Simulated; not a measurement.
# Bi16S12, r2SCAN: a self-consistent calculation at fixed positions

Program: an electronic-structure code (development build), plane waves with its own PAW datasets. The cell is strained, with displaced atoms. It was generated, and needn't be a real material.

## Input

Lengths are in Å, energies in eV and positions fractional. Keys for the starting density, mixing and convergence are left out.

```yaml
crystal:
  lattice:
    - [6.104306, 3.718323, 0.013747]
    - [-3.817489, 7.000085, -0.091683]
    - [0.030775, -2.482217, 12.873779]
  atoms:
    - { symbol: Bi, position: [0.078467, 0.104361, 0.429306] }
    - { symbol: Bi, position: [0.062013, 0.610248, 0.426799] }
    - { symbol: Bi, position: [0.572495, 0.861696, 0.426472] }
    - { symbol: Bi, position: [0.560064, 0.331029, 0.430715] }
    - { symbol: Bi, position: [0.426675, 0.64911, 0.581786] }
    - { symbol: Bi, position: [0.425124, 0.167123, 0.580109] }
    - { symbol: Bi, position: [0.91036, 0.395766, 0.568227] }
    - { symbol: Bi, position: [0.924819, 0.89191, 0.578717] }
    - { symbol: Bi, position: [0.130179, 0.198604, 0.856978] }
    - { symbol: Bi, position: [0.142093, 0.718478, 0.858537] }
    - { symbol: Bi, position: [0.643114, 0.980034, 0.860605] }
    - { symbol: Bi, position: [0.662211, 0.455723, 0.858578] }
    - { symbol: Bi, position: [0.343137, 0.521648, 0.135228] }
    - { symbol: Bi, position: [0.347135, 0.028833, 0.135201] }
    - { symbol: Bi, position: [0.862209, 0.266416, 0.136331] }
    - { symbol: Bi, position: [0.862195, 0.776382, 0.142487] }
    - { symbol: S, position: [0.002619, 0.010885, 0.994267] }
    - { symbol: S, position: [0.001561, 0.517376, 0.005058] }
    - { symbol: S, position: [0.484332, 0.743662, 0.00123] }
    - { symbol: S, position: [0.501222, 0.246559, 0.006896] }
    - { symbol: S, position: [0.221867, 0.314874, 0.277417] }
    - { symbol: S, position: [0.197932, 0.81814, 0.269218] }
    - { symbol: S, position: [0.72097, 0.061575, 0.279788] }
    - { symbol: S, position: [0.705601, 0.570246, 0.279784] }
    - { symbol: S, position: [0.274812, 0.421764, 0.72655] }
    - { symbol: S, position: [0.29443, 0.931744, 0.716132] }
    - { symbol: S, position: [0.781029, 0.183247, 0.705756] }
    - { symbol: S, position: [0.760608, 0.66683, 0.711881] }
kpoints:
  mp_grid: { grid: [3, 3, 2], shift: [0.5, 0.5, 0.5] }
magnetization:
  spin_polarized: false
scf:
  occupations: { method: fermi_dirac }
  lower_state_search: "off"
hamiltonian:
  pseudopotentials: { kind: paw }
  xc: r2scan
basis:
  ecutwfc: 500
```

## Result

- Free energy: -209447.5613 eV per cell, -7480.2700 eV per atom (its zero depends on the PAW datasets)
- Energy extrapolated to zero smearing: -209447.3823 eV per cell
- Valence electrons: 312
- k-points at the start of the run: 9
- Spin: not polarised

Electrons near each atom are the smooth valence density's integral over a sphere (radii in Å: Bi 1.40, S 1.32). The spheres may overlap, only waves up to 11 Å⁻¹ are summed, and the values aren't ionic charges.

| Atom | Electrons |
|---|---|
| Bi 1 | 12.84 |
| Bi 2 | 12.83 |
| Bi 3 | 12.81 |
| Bi 4 | 12.90 |
| Bi 5 | 12.81 |
| Bi 6 | 12.91 |
| Bi 7 | 12.88 |
| Bi 8 | 12.86 |
| Bi 9 | 12.64 |
| Bi 10 | 12.61 |
| Bi 11 | 12.61 |
| Bi 12 | 12.60 |
| Bi 13 | 12.62 |
| Bi 14 | 12.62 |
| Bi 15 | 12.62 |
| Bi 16 | 12.64 |
| S 17 | 5.31 |
| S 18 | 5.28 |
| S 19 | 5.23 |
| S 20 | 5.27 |
| S 21 | 5.19 |
| S 22 | 5.21 |
| S 23 | 5.19 |
| S 24 | 5.14 |
| S 25 | 5.20 |
| S 26 | 5.20 |
| S 27 | 5.21 |
| S 28 | 5.20 |

Long-wave Fourier components of the smooth valence density, as its integral over the cell times exp(-iG·r), in electrons:

| h k l | d, Å | Re | Im |
|---|---|---|---|
| 0 0 1 | 12.851 | -15.1 | 2.17 |
| 0 1 0 | 7.842 | 3.47 | -4.03 |
| 0 1 -1 | 7.285 | -0.45 | 1.42 |
| 1 0 0 | 7.112 | 2.74 | 0.17 |
| 1 0 -1 | 6.467 | 4.96 | -0.73 |
| 0 0 2 | 6.425 | 25.2 | -4.78 |
| 0 1 1 | 6.227 | 2.03 | 0.15 |
| 1 0 1 | 6.004 | 0.52 | -4.87 |
| 0 1 -2 | 5.461 | -1.33 | -5.73 |
| 1 1 0 | 5.353 | 1.49 | 2.71 |
| 1 1 -1 | 5.303 | -0.76 | -5.69 |
| 1 -1 0 | 5.187 | -1.23 | -4.72 |
| 1 0 -2 | 4.990 | 1.57 | -1.28 |
| 1 -1 1 | 4.899 | -0.99 | 0.87 |

This state isn't known to be the ground state.
